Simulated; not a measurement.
# Tl6Sm2Ge3, PBE: a self-consistent calculation at fixed positions

Program: an electronic-structure code (development build), plane waves with its own PAW datasets. The cell is a known structure type with other elements put in, then strained and with its atoms displaced. It was generated, and needn't be a real material.

## Input

Lengths are in Å, energies in eV and positions fractional. Keys for the starting density, mixing and convergence are left out.

```yaml
crystal:
  lattice:
    - [8.712014, 0.025535, -0.015179]
    - [-4.333893, 7.588417, 0.00967]
    - [-0.00808, 0.001279, 4.477253]
  atoms:
    - { symbol: Tl, position: [0.191807, 0.021853, 0.932697] }
    - { symbol: Tl, position: [0.826698, 0.812252, 0.009101] }
    - { symbol: Tl, position: [0.975347, 0.162992, 0.000318] }
    - { symbol: Sm, position: [0.318098, 0.669417, 0.993359] }
    - { symbol: Sm, position: [0.667363, 0.336298, 0.97038] }
    - { symbol: Ge, position: [0.3782, 0.995932, 0.491127] }
    - { symbol: Ge, position: [0.60709, 0.608594, 0.521229] }
    - { symbol: Ge, position: [0.015585, 0.405147, 0.505419] }
    - { symbol: Tl, position: [0.739948, 0.02528, 0.486646] }
    - { symbol: Tl, position: [0.319568, 0.324821, 0.49407] }
    - { symbol: Tl, position: [0.018932, 0.730351, 0.533433] }
kpoints:
  mp_grid: { grid: [3, 3, 4], shift: [0.5, 0.5, 0.5] }
magnetization:
  spin_polarized: false
scf:
  occupations: { method: fermi_dirac }
  lower_state_search: "off"
hamiltonian:
  pseudopotentials: { kind: paw }
  xc: pbe
basis:
  ecutwfc: 420
```

## Result

- Free energy: -98027.5617 eV per cell, -8911.5965 eV per atom (its zero depends on the PAW datasets)
- Energy extrapolated to zero smearing: -98026.6371 eV per cell
- Valence electrons: 152
- k-points at the start of the run: 18
- Spin: not polarised

Electrons near each atom are the smooth valence density's integral over a sphere (radii in Å: Tl 1.40, Sm 1.40, Ge 1.40). The spheres may overlap, only waves up to 11 Å⁻¹ are summed, and the values aren't ionic charges.

| Atom | Electrons |
|---|---|
| Tl 1 | 11.53 |
| Tl 2 | 11.47 |
| Tl 3 | 11.51 |
| Sm 4 | 13.59 |
| Sm 5 | 13.60 |
| Ge 6 | 12.82 |
| Ge 7 | 12.86 |
| Ge 8 | 12.78 |
| Tl 9 | 11.38 |
| Tl 10 | 11.42 |
| Tl 11 | 11.39 |

Long-wave Fourier components of the smooth valence density, as its integral over the cell times exp(-iG·r), in electrons:

| h k l | d, Å | Re | Im |
|---|---|---|---|
| 0 1 0 | 7.601 | 4.61 | 0.06 |
| 1 0 0 | 7.578 | 7.31 | -1.85 |
| 1 -1 0 | 7.540 | 5.85 | -1.36 |
| 0 0 1 | 4.477 | -12.5 | 8.11 |
| 1 1 0 | 4.391 | 4.35 | -7.23 |
| 1 -2 0 | 4.369 | -5.52 | -12.6 |
| 2 -1 0 | 4.356 | -8.56 | 19.0 |
| 1 0 -1 | 3.859 | 5.43 | 1.63 |
| 0 1 1 | 3.859 | 7.49 | -1.28 |
| 0 1 -1 | 3.857 | 8.81 | 0.30 |
| 1 -1 -1 | 3.855 | -0.88 | -1.51 |
| 1 0 1 | 3.850 | 8.97 | 4.61 |
| 1 -1 1 | 3.844 | 11.6 | 0.49 |
| 0 2 0 | 3.800 | -0.26 | -1.38 |

This state isn't known to be the ground state.
